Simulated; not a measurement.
# AgC, PBE: a self-consistent calculation at fixed positions

Program: an electronic-structure code (development build), plane waves with its own PAW datasets. The cell is a known structure type with other elements put in, then strained and with its atoms displaced. It was generated, and needn't be a real material.

## Input

Lengths are in Å, energies in eV and positions fractional. Keys for the starting density, mixing and convergence are left out.

```yaml
crystal:
  lattice:
    - [3.020609, -0.067098, -0.010816]
    - [-0.067098, 2.908545, -0.047958]
    - [-0.010816, -0.047958, 2.926774]
  atoms:
    - { symbol: Ag, position: [0.970355, 0.027469, 0.042554] }
    - { symbol: C, position: [0.530717, 0.559199, 0.482673] }
kpoints:
  mp_grid: { grid: [6, 6, 6], shift: [0.0, 0.0, 0.5] }
magnetization:
  spin_polarized: false
scf:
  occupations: { method: fermi_dirac, width: 0.0522 }
  lower_state_search: "off"
hamiltonian:
  pseudopotentials: { kind: paw }
  xc: pbe
basis:
  ecutwfc: 420
```

## Result

- Free energy: -7836.8323 eV per cell, -3918.4162 eV per atom (its zero depends on the PAW datasets)
- Energy extrapolated to zero smearing: -7836.8272 eV per cell
- Valence electrons: 23
- k-points at the start of the run: 108
- Spin: not polarised

Electrons near each atom are the smooth valence density's integral over a sphere (radii in Å: Ag 1.40, C 1.06). The spheres may overlap, only waves up to 11 Å⁻¹ are summed, and the values aren't ionic charges.

| Atom | Electrons |
|---|---|
| Ag 1 | 18.09 |
| C 2 | 3.24 |

Long-wave Fourier components of the smooth valence density, as its integral over the cell times exp(-iG·r), in electrons:

| h k l | d, Å | Re | Im |
|---|---|---|---|
| 1 0 0 | 3.018 | 10.2 | 2.77 |
| 0 0 1 | 2.925 | 9.76 | -3.49 |
| 0 1 0 | 2.905 | 10.1 | -1.33 |
| 1 -1 0 | 2.142 | 9.80 | 3.44 |
| 1 0 -1 | 2.110 | 9.20 | 3.61 |
| 0 1 -1 | 2.096 | 9.92 | 0.32 |
| 1 0 1 | 2.092 | 10.0 | -0.81 |
| 1 1 0 | 2.047 | 9.57 | -0.45 |
| 0 1 1 | 2.028 | 8.75 | -3.91 |
| 1 -1 1 | 1.744 | 6.05 | 0.42 |
| 1 -1 -1 | 1.713 | 4.66 | 3.79 |
| 1 1 -1 | 1.701 | 5.74 | 2.17 |
| 1 1 1 | 1.655 | 5.47 | -1.31 |
| 2 0 0 | 1.509 | 5.15 | 1.71 |

This state isn't known to be the ground state.
